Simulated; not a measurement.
# Rb2Br6W, r2SCAN with spin-orbit coupling: a self-consistent calculation at fixed positions

Program: an electronic-structure code (development build), plane waves with its own PAW datasets. The cell is strained, with displaced atoms. It was generated, and needn't be a real material.

## Input

Lengths are in Å, energies in eV and positions fractional. Keys for the starting density, mixing and convergence are left out.

```yaml
crystal:
  lattice:
    - [0.171942, 5.178212, 5.13194]
    - [5.276771, 0.015465, 5.288417]
    - [5.335716, 5.393634, -0.04348]
  atoms:
    - { symbol: Rb, position: [0.25002, 0.24816, 0.249129] }
    - { symbol: Rb, position: [0.748363, 0.757023, 0.750069] }
    - { symbol: Br, position: [0.759209, 0.247338, 0.232478] }
    - { symbol: Br, position: [0.249013, 0.75704, 0.23543] }
    - { symbol: Br, position: [0.237234, 0.761071, 0.7584] }
    - { symbol: Br, position: [0.760883, 0.24306, 0.753957] }
    - { symbol: Br, position: [0.241926, 0.237128, 0.761853] }
    - { symbol: Br, position: [0.761485, 0.754045, 0.234028] }
    - { symbol: W, position: [0.993181, 0.010226, 0.993618] }
kpoints:
  mp_grid: { grid: [3, 3, 3], shift: [0.5, 0.0, 0.0] }
magnetization:
  noncollinear: true
  spin_orbit: true
scf:
  occupations: { method: fermi_dirac }
hamiltonian:
  pseudopotentials: { kind: paw_fr }
  xc: r2scan
basis:
  ecutwfc: 500
```

## Result

- Free energy: -33668.4130 eV per cell, -3740.9348 eV per atom (its zero depends on the PAW datasets)
- Energy extrapolated to zero smearing: -33668.2920 eV per cell
- Valence electrons: 74
- k-points at the start of the run: 14
- Spin: spinor wavefunctions, with every site's spin moment under 0.01 μB

Electrons near each atom are the smooth valence density's integral over a sphere (radii in Å: Rb 1.40, Br 1.40, W 1.40). The spheres may overlap, only waves up to 11 Å⁻¹ are summed, and the values aren't ionic charges.

| Atom | Electrons |
|---|---|
| Rb 1 | 7.44 |
| Rb 2 | 7.44 |
| Br 3 | 6.17 |
| Br 4 | 6.12 |
| Br 5 | 6.16 |
| Br 6 | 6.16 |
| Br 7 | 6.17 |
| Br 8 | 6.14 |
| W 9 | 12.27 |

Long-wave Fourier components of the smooth valence density, as its integral over the cell times exp(-iG·r), in electrons:

| h k l | d, Å | Re | Im |
|---|---|---|---|
| 0 0 1 | 6.173 | 14.3 | 0.50 |
| 1 1 1 | 6.108 | 12.8 | 0.24 |
| 0 1 0 | 6.083 | 13.6 | -0.67 |
| 1 0 0 | 5.845 | 13.2 | 0.43 |
| 1 0 1 | 5.271 | 8.22 | 1.24 |
| 1 1 0 | 5.228 | 8.28 | -0.76 |
| 0 1 1 | 5.215 | 8.28 | 0.67 |
| 1 1 2 | 3.793 | 11.5 | 0.19 |
| 0 1 -1 | 3.786 | 11.5 | -1.44 |
| 1 2 1 | 3.735 | 11.4 | -1.02 |
| 1 0 -1 | 3.651 | 11.3 | -0.13 |
| 2 1 1 | 3.642 | 11.2 | 0.77 |
| 1 -1 0 | 3.627 | 11.1 | 0.82 |
| 1 0 2 | 3.241 | 8.12 | 1.01 |

A later search on this cell and these settings reached a state 57 meV per atom lower, so the state above isn't the ground state.
